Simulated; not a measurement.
# NCH3, B3LYP: a self-consistent calculation at fixed positions

Program: an electronic-structure code (development build), plane waves with its own PAW datasets. The system is an isolated atom, molecule or cluster in a periodic box.

## Input

Lengths are in Å, energies in eV and positions fractional. Keys for the starting density, mixing and convergence are left out.

```yaml
crystal:
  lattice:
    - [10.231778, 0.0, 0.0]
    - [0.0, 9.622928, 0.0]
    - [0.0, 0.0, 10.166012]
  atoms:
    - { symbol: "N", position: [0.404607717, 0.520561777, 0.52992142] }
    - { symbol: C, position: [0.516319697, 0.483426006, 0.488640973] }
    - { symbol: H, position: [0.392661503, 0.582494491, 0.604798295] }
    - { symbol: H, position: [0.519082689, 0.417505509, 0.395201705] }
    - { symbol: H, position: [0.607338497, 0.501466882, 0.531710392] }
kpoints:
  mp_grid: { grid: [1, 1, 1], shift: [0, 0, 0] }
magnetization:
  spin_polarized: false
scf:
  occupations: { method: fixed }
hamiltonian:
  pseudopotentials: { kind: paw }
  xc: b3lyp
basis:
  ecutwfc: 420
```

## Result

- Free energy: -685.4335 eV per cell, -137.0867 eV per atom (its zero depends on the PAW datasets)
- Valence electrons: 12
- k-points at the start of the run: 1
- Spin: not polarised

Electrons near each atom are the smooth valence density's integral over a sphere (radii in Å: N 1.02, C 1.06, H 0.66). The spheres may overlap, only waves up to 11 Å⁻¹ are summed, and the values aren't ionic charges.

| Atom | Electrons |
|---|---|
| N 1 | 5.43 |
| C 2 | 4.75 |
| H 3 | 1.04 |
| H 4 | 0.82 |
| H 5 | 0.94 |

Long-wave Fourier components of the smooth valence density, as its integral over the cell times exp(-iG·r), in electrons:

| h k l | d, Å | Re | Im |
|---|---|---|---|
| 1 0 0 | 10.232 | -10.2 | -2.38 |
| 0 0 1 | 10.166 | -11.0 | 0.75 |
| 0 1 0 | 9.623 | -11.2 | 0.19 |
| 1 0 1 | 7.212 | 10.1 | 1.73 |
| 1 0 -1 | 7.212 | 8.58 | 2.63 |
| 1 1 0 | 7.010 | 10.1 | 2.20 |
| 1 -1 0 | 7.010 | 8.79 | 2.22 |
| 0 1 1 | 6.989 | 9.69 | -0.92 |
| 0 1 -1 | 6.989 | 10.9 | 0.54 |
| 1 1 1 | 5.771 | -9.44 | -1.40 |
| 1 1 -1 | 5.771 | -9.12 | -2.60 |
| 1 -1 1 | 5.771 | -9.35 | -1.76 |
| 1 -1 -1 | 5.771 | -6.94 | -2.37 |
| 2 0 0 | 5.116 | 5.86 | 3.26 |

This state isn't known to be the ground state.
